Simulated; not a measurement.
# Ga2CdS4, r2SCAN: a self-consistent calculation at fixed positions

Program: an electronic-structure code (development build), plane waves with its own PAW datasets. The cell is strained, with displaced atoms. It was generated, and needn't be a real material.

## Input

Lengths are in Å, energies in eV and positions fractional. Keys for the starting density, mixing and convergence are left out.

```yaml
crystal:
  lattice:
    - [-0.024946, 5.625826, 0.01384]
    - [5.638034, -0.024946, 0.09138]
    - [2.723997, 2.787938, -4.950267]
  atoms:
    - { symbol: Ga, position: [0.485539, 0.485275, 0.005197] }
    - { symbol: Ga, position: [0.745021, 0.19106, 0.53538] }
    - { symbol: Cd, position: [0.969849, 0.993373, 0.015804] }
    - { symbol: S, position: [0.399035, 0.398376, 0.718314] }
    - { symbol: S, position: [0.580898, 0.115467, 0.273718] }
    - { symbol: S, position: [0.885688, 0.866138, 0.722931] }
    - { symbol: S, position: [0.136873, 0.596214, 0.28541] }
kpoints:
  mp_grid: { grid: [4, 4, 4], shift: [0.5, 0.5, 0.5] }
magnetization:
  spin_polarized: false
scf:
  occupations: { method: fermi_dirac, width: 0.0286 }
  lower_state_search: "off"
hamiltonian:
  pseudopotentials: { kind: paw }
  xc: r2scan
basis:
  ecutwfc: 500
```

## Result

- Free energy: -19477.1964 eV per cell, -2782.4566 eV per atom (its zero depends on the PAW datasets)
- Energy extrapolated to zero smearing: -19477.1964 eV per cell
- Valence electrons: 70
- k-points at the start of the run: 32
- Spin: not polarised

Electrons near each atom are the smooth valence density's integral over a sphere (radii in Å: Ga 1.40, Cd 1.40, S 1.32). The spheres may overlap, only waves up to 11 Å⁻¹ are summed, and the values aren't ionic charges.

| Atom | Electrons |
|---|---|
| Ga 1 | 12.15 |
| Ga 2 | 12.22 |
| Cd 3 | 18.78 |
| S 4 | 5.34 |
| S 5 | 5.41 |
| S 6 | 5.49 |
| S 7 | 5.30 |

Long-wave Fourier components of the smooth valence density, as the integral over the cell of the density times exp(-iG·r), in electrons:

| h k l | d, Å | Re | Im |
|---|---|---|---|
| 0 0 1 | 5.001 | 13.8 | 0.34 |
| 0 1 0 | 4.980 | 8.95 | -10.3 |
| 1 0 0 | 4.914 | 4.07 | 12.1 |
| 1 0 1 | 4.892 | 2.40 | -8.59 |
| 0 1 1 | 4.843 | 3.70 | 8.69 |
| 1 -1 0 | 3.999 | 16.2 | 5.39 |
| 1 1 1 | 3.964 | 15.4 | 1.83 |
| 1 -1 1 | 3.154 | 31.4 | 6.62 |
| 1 1 0 | 3.147 | 30.7 | 19.6 |
| 1 -1 -1 | 3.094 | 31.1 | -8.26 |
| 1 1 2 | 3.067 | 32.2 | -9.57 |
| 0 1 -1 | 2.912 | 0.22 | 8.02 |
| 1 0 -1 | 2.875 | 6.87 | -6.01 |
| 1 0 2 | 2.862 | 8.94 | 8.07 |

This state isn't known to be the ground state.
